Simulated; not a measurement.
# Ge4Rh4Lu4, r2SCAN: a self-consistent calculation at fixed positions

Program: an electronic-structure code (development build), plane waves with its own PAW datasets. The cell is strained, with displaced atoms. It was generated, and needn't be a real material.

## Input

Lengths are in Å, energies in eV and positions fractional. Keys for the starting density, mixing and convergence are left out.

```yaml
crystal:
  lattice:
    - [6.877349, 0.033528, -0.154074]
    - [0.020985, 4.180022, 0.064233]
    - [-0.171389, 0.114161, 7.470679]
  atoms:
    - { symbol: Ge, position: [0.791293, 0.183928, 0.635336] }
    - { symbol: Ge, position: [0.72051, 0.736183, 0.091404] }
    - { symbol: Ge, position: [0.293339, 0.180668, 0.884857] }
    - { symbol: Ge, position: [0.198033, 0.720643, 0.424324] }
    - { symbol: Rh, position: [0.15731, 0.275174, 0.603127] }
    - { symbol: Rh, position: [0.382943, 0.737855, 0.032907] }
    - { symbol: Rh, position: [0.649477, 0.258656, 0.942265] }
    - { symbol: Rh, position: [0.87603, 0.679355, 0.449875] }
    - { symbol: Lu, position: [0.488478, 0.25949, 0.295062] }
    - { symbol: Lu, position: [0.9769, 0.841905, 0.831012] }
    - { symbol: Lu, position: [0.980675, 0.186015, 0.229712] }
    - { symbol: Lu, position: [0.495471, 0.803041, 0.705053] }
kpoints:
  mp_grid: { grid: [3, 4, 3], shift: [0.0, 0.5, 0.0] }
magnetization:
  spin_polarized: false
scf:
  occupations: { method: cold, width: 0.2209 }
  lower_state_search: "off"
hamiltonian:
  pseudopotentials: { kind: paw }
  xc: r2scan
basis:
  ecutwfc: 500
```

## Result

- Free energy: -101854.7074 eV per cell, -8487.8923 eV per atom (its zero depends on the PAW datasets)
- Energy extrapolated to zero smearing: -101854.7172 eV per cell
- Valence electrons: 224
- k-points at the start of the run: 18
- Spin: not polarised

Electrons near each atom are the smooth valence density's integral over a sphere (radii in Å: Ge 1.40, Rh 1.40, Lu 1.40). The spheres may overlap, only waves up to 11 Å⁻¹ are summed, and the values aren't ionic charges.

| Atom | Electrons |
|---|---|
| Ge 1 | 13.47 |
| Ge 2 | 13.57 |
| Ge 3 | 13.80 |
| Ge 4 | 13.55 |
| Rh 5 | 16.64 |
| Rh 6 | 16.71 |
| Rh 7 | 16.65 |
| Rh 8 | 16.57 |
| Lu 9 | 22.84 |
| Lu 10 | 23.19 |
| Lu 11 | 22.97 |
| Lu 12 | 23.14 |

Long-wave Fourier components of the smooth valence density, as the integral over the cell of the density times exp(-iG·r), in electrons:

| h k l | d, Å | Re | Im |
|---|---|---|---|
| 0 0 1 | 7.462 | 4.44 | 9.67 |
| 1 0 0 | 6.872 | 0.20 | 4.36 |
| 1 0 -1 | 5.174 | -22.8 | 9.86 |
| 1 0 1 | 4.944 | -15.7 | 5.23 |
| 0 1 0 | 4.178 | 21.0 | -1.94 |
| 0 0 2 | 3.731 | -16.1 | 9.08 |
| 0 1 1 | 3.695 | -13.3 | 21.4 |
| 0 1 -1 | 3.599 | 35.4 | -12.6 |
| 1 1 0 | 3.588 | 7.02 | 1.34 |
| 1 -1 0 | 3.553 | 9.36 | 0.84 |
| 2 0 0 | 3.436 | 29.3 | 15.5 |
| 1 0 -2 | 3.344 | -12.5 | -9.70 |
| 1 -1 -1 | 3.272 | 18.9 | -2.50 |
| 1 1 1 | 3.237 | 16.8 | -11.4 |

This state isn't known to be the ground state.
